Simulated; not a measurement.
# Ge4Cu2Fe4, r2SCAN: a self-consistent calculation at fixed positions

Program: an electronic-structure code (development build), plane waves with its own PAW datasets. The cell is strained, with displaced atoms. It was generated, and needn't be a real material.

## Input

Lengths are in Å, energies in eV and positions fractional. Keys for the starting density, mixing and convergence are left out.

```yaml
crystal:
  lattice:
    - [4.891196, 0.007372, -0.024833]
    - [0.005879, 3.966151, 0.027023]
    - [-0.033808, 0.04613, 6.712892]
  atoms:
    - { symbol: Ge, position: [0.231907, 0.484945, 0.803887] }
    - { symbol: Ge, position: [0.745132, 0.500865, 0.195663] }
    - { symbol: Cu, position: [0.993227, 0.016395, 0.008083] }
    - { symbol: Cu, position: [0.507896, 0.024054, 0.002224] }
    - { symbol: Fe, position: [0.267126, 0.513498, 0.152912] }
    - { symbol: Fe, position: [0.761776, 0.508847, 0.858552] }
    - { symbol: Fe, position: [0.992459, 0.510113, 0.509794] }
    - { symbol: Fe, position: [0.480845, 0.511752, 0.491683] }
    - { symbol: Ge, position: [0.254488, 0.011591, 0.372183] }
    - { symbol: Ge, position: [0.758724, 0.993136, 0.616723] }
kpoints:
  mp_grid: { grid: [4, 5, 3], shift: [0.0, 0.5, 0.5] }
magnetization:
  spin_polarized: false
scf:
  occupations: { method: fermi_dirac }
  lower_state_search: "off"
hamiltonian:
  pseudopotentials: { kind: paw }
  xc: r2scan
basis:
  ecutwfc: 500
```

## Result

- Free energy: -48415.4952 eV per cell, -4841.5495 eV per atom (its zero depends on the PAW datasets)
- Energy extrapolated to zero smearing: -48415.3475 eV per cell
- Valence electrons: 158
- k-points at the start of the run: 31
- Spin: not polarised

Electrons near each atom are the smooth valence density's integral over a sphere (radii in Å: Ge 1.40, Cu 1.40, Fe 1.40). The spheres may overlap, only waves up to 11 Å⁻¹ are summed, and the values aren't ionic charges.

| Atom | Electrons |
|---|---|
| Ge 1 | 13.35 |
| Ge 2 | 13.42 |
| Cu 3 | 18.92 |
| Cu 4 | 18.90 |
| Fe 5 | 16.22 |
| Fe 6 | 16.20 |
| Fe 7 | 16.29 |
| Fe 8 | 16.24 |
| Ge 9 | 13.21 |
| Ge 10 | 13.12 |

Long-wave Fourier components of the smooth valence density, as its integral over the cell times exp(-iG·r), in electrons:

| h k l | d, Å | Re | Im |
|---|---|---|---|
| 0 0 1 | 6.712 | 14.1 | -2.29 |
| 1 0 0 | 4.891 | 0.92 | 0.65 |
| 1 0 -1 | 3.972 | 15.3 | -2.21 |
| 0 1 0 | 3.966 | -20.3 | -1.75 |
| 1 0 1 | 3.934 | -15.7 | 7.71 |
| 0 1 1 | 3.435 | 18.9 | -5.76 |
| 0 1 -1 | 3.394 | 18.1 | -3.62 |
| 0 0 2 | 3.356 | 32.9 | -1.73 |
| 1 1 0 | 3.085 | -1.69 | 2.51 |
| 1 -1 0 | 3.076 | 1.37 | 1.57 |
| 1 -1 -1 | 2.814 | 11.7 | 0.97 |
| 1 1 1 | 2.808 | -12.3 | -5.94 |
| 1 1 -1 | 2.799 | 13.4 | 5.95 |
| 1 0 -2 | 2.780 | -9.48 | 4.85 |

This state isn't known to be the ground state.
